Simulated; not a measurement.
# Li4Pb2Zn2, revPBE: a self-consistent calculation at fixed positions

Program: an electronic-structure code (development build), plane waves with its own PAW datasets. The cell is disordered. It was generated, and needn't be a real material.

## Input

Lengths are in Å, energies in eV and positions fractional. Keys for the starting density, mixing and convergence are left out.

```yaml
crystal:
  lattice:
    - [5.814383, 0.074589, 0.684112]
    - [0.569038, 5.979941, -0.45415]
    - [-0.304372, -0.102941, 4.850044]
  atoms:
    - { symbol: Li, position: [0.479587, 0.781676, 0.359808] }
    - { symbol: Li, position: [0.368068, 0.523848, 0.84927] }
    - { symbol: Li, position: [0.400262, 0.989587, 0.890257] }
    - { symbol: Li, position: [0.92967, 0.618699, 0.198855] }
    - { symbol: Pb, position: [0.947992, 0.361446, 0.665762] }
    - { symbol: Pb, position: [0.545417, 0.300497, 0.317474] }
    - { symbol: Zn, position: [0.840829, 0.911551, 0.666004] }
    - { symbol: Zn, position: [0.983054, 0.059485, 0.173597] }
kpoints:
  mp_grid: { grid: [3, 3, 4], shift: [0.5, 0.0, 0.0] }
magnetization:
  spin_polarized: false
scf:
  occupations: { method: fermi_dirac }
  lower_state_search: "off"
hamiltonian:
  pseudopotentials: { kind: paw }
  xc: revpbe
basis:
  ecutwfc: 420
```

## Result

- Free energy: -31301.3257 eV per cell, -3912.6657 eV per atom (its zero depends on the PAW datasets)
- Energy extrapolated to zero smearing: -31301.2728 eV per cell
- Valence electrons: 64
- k-points at the start of the run: 19
- Spin: not polarised

Electrons near each atom are the smooth valence density's integral over a sphere (radii in Å: Li 1.40, Pb 1.40, Zn 1.40). The spheres may overlap, only waves up to 11 Å⁻¹ are summed, and the values aren't ionic charges.

| Atom | Electrons |
|---|---|
| Li 1 | 2.56 |
| Li 2 | 2.57 |
| Li 3 | 2.60 |
| Li 4 | 2.62 |
| Pb 5 | 12.06 |
| Pb 6 | 12.08 |
| Zn 7 | 11.07 |
| Zn 8 | 11.13 |

Long-wave Fourier components of the smooth valence density, as its integral over the cell times exp(-iG·r), in electrons:

| h k l | d, Å | Re | Im |
|---|---|---|---|
| 0 1 0 | 5.960 | 6.73 | -13.6 |
| 1 0 0 | 5.815 | 12.4 | 14.6 |
| 0 0 1 | 4.825 | -7.83 | -1.45 |
| 1 1 0 | 4.397 | 9.51 | 4.73 |
| 0 1 -1 | 3.966 | 10.9 | 5.34 |
| 1 -1 0 | 3.962 | 7.35 | 4.57 |
| 1 0 1 | 3.837 | -2.74 | 1.88 |
| 1 0 -1 | 3.600 | 4.32 | -16.0 |
| 0 1 1 | 3.566 | -2.80 | -0.24 |
| 1 1 -1 | 3.301 | 0.84 | 8.91 |
| 1 -1 1 | 3.252 | -9.11 | -5.71 |
| 1 1 1 | 3.201 | 4.44 | -15.2 |
| 0 2 0 | 2.980 | 4.71 | 12.1 |
| 2 0 0 | 2.907 | 19.7 | 14.9 |

This state isn't known to be the ground state.
